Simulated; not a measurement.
# Cl6Cs2Ag2, revPBE0: a self-consistent calculation at fixed positions

Program: an electronic-structure code (development build), plane waves with its own PAW datasets. The cell matches entry 1509779 of the Crystallography Open Database, at 1.041 times its volume per atom.

## Input

Lengths are in Å, energies in eV and positions fractional. Keys for the starting density, mixing and convergence are left out.

```yaml
crystal:
  lattice:
    - [0.0, 7.319936, 0.0]
    - [7.319936, 0.0, 0.0]
    - [3.659968, 3.659968, -5.485163]
  atoms:
    - { symbol: Cl, position: [0.2164, 0.2164, 0.0] }
    - { symbol: Cl, position: [0.2164, 0.7836, 0.0] }
    - { symbol: Cl, position: [0.7836, 0.7836, 0.0] }
    - { symbol: Cl, position: [0.7836, 0.2164, 0.0] }
    - { symbol: Cs, position: [0.75, 0.25, 0.5] }
    - { symbol: Cs, position: [0.25, 0.75, 0.5] }
    - { symbol: Ag, position: [0.5, 0.5, 0.0] }
    - { symbol: Ag, position: [0.0, 0.0, 0.0] }
    - { symbol: Cl, position: [0.2904, 0.2904, 0.4192] }
    - { symbol: Cl, position: [0.7096, 0.7096, 0.5808] }
kpoints:
  mp_grid: { grid: [2, 2, 2], shift: [0, 0, 0] }
magnetization:
  spin_polarized: false
scf:
  occupations: { method: fermi_dirac, width: 0.0869 }
hamiltonian:
  pseudopotentials: { kind: paw }
  xc: revpbe0
basis:
  ecutwfc: 420
```

## Result

The hybrid ran on the mesh above. Its free energy and density were then corrected to a 3×3×4 mesh, by adding the change that a revPBE run showed between the two meshes.

- Free energy: -33059.4894 eV per cell, -3305.9489 eV per atom (its zero depends on the PAW datasets)
- Valence electrons: 98
- k-points at the start of the run: 4
- Spin: not polarised

Electrons near each atom are the smooth valence density's integral over a sphere (radii in Å: Cl 1.28, Cs 1.40, Ag 1.40). The spheres may overlap, only waves up to 11 Å⁻¹ are summed, and the values aren't ionic charges.

| Atom | Electrons |
|---|---|
| Cl 1 | 6.28 |
| Cl 2 | 6.28 |
| Cl 3 | 6.28 |
| Cl 4 | 6.28 |
| Cs 5 | 6.69 |
| Cs 6 | 6.69 |
| Ag 7 | 18.12 |
| Ag 8 | 18.46 |
| Cl 9 | 6.30 |
| Cl 10 | 6.30 |

Long-wave Fourier components of the smooth valence density, as its integral over the cell times exp(-iG·r), in electrons:

| h k l | d, Å | Re | Im |
|---|---|---|---|
| 0 1 0 | 6.089 | 1.87 | 0.00 |
| 0 1 1 | 6.089 | 1.87 | 0.00 |
| 1 0 0 | 6.089 | 1.87 | 0.00 |
| 1 0 1 | 6.089 | 1.87 | 0.00 |
| 0 0 1 | 5.485 | 33.3 | 0.00 |
| 1 1 1 | 5.176 | 32.9 | 0.00 |
| 1 -1 0 | 5.176 | 32.9 | 0.00 |
| 1 1 0 | 3.764 | 30.1 | 0.00 |
| 1 1 2 | 3.764 | 30.1 | 0.00 |
| 1 -1 1 | 3.764 | 30.1 | 0.00 |
| 1 -1 -1 | 3.764 | 30.1 | 0.00 |
| 0 2 1 | 3.660 | 29.4 | 0.00 |
| 2 0 1 | 3.660 | 29.4 | 0.00 |
| 0 1 2 | 3.271 | 8.71 | 0.00 |

This state isn't known to be the ground state.
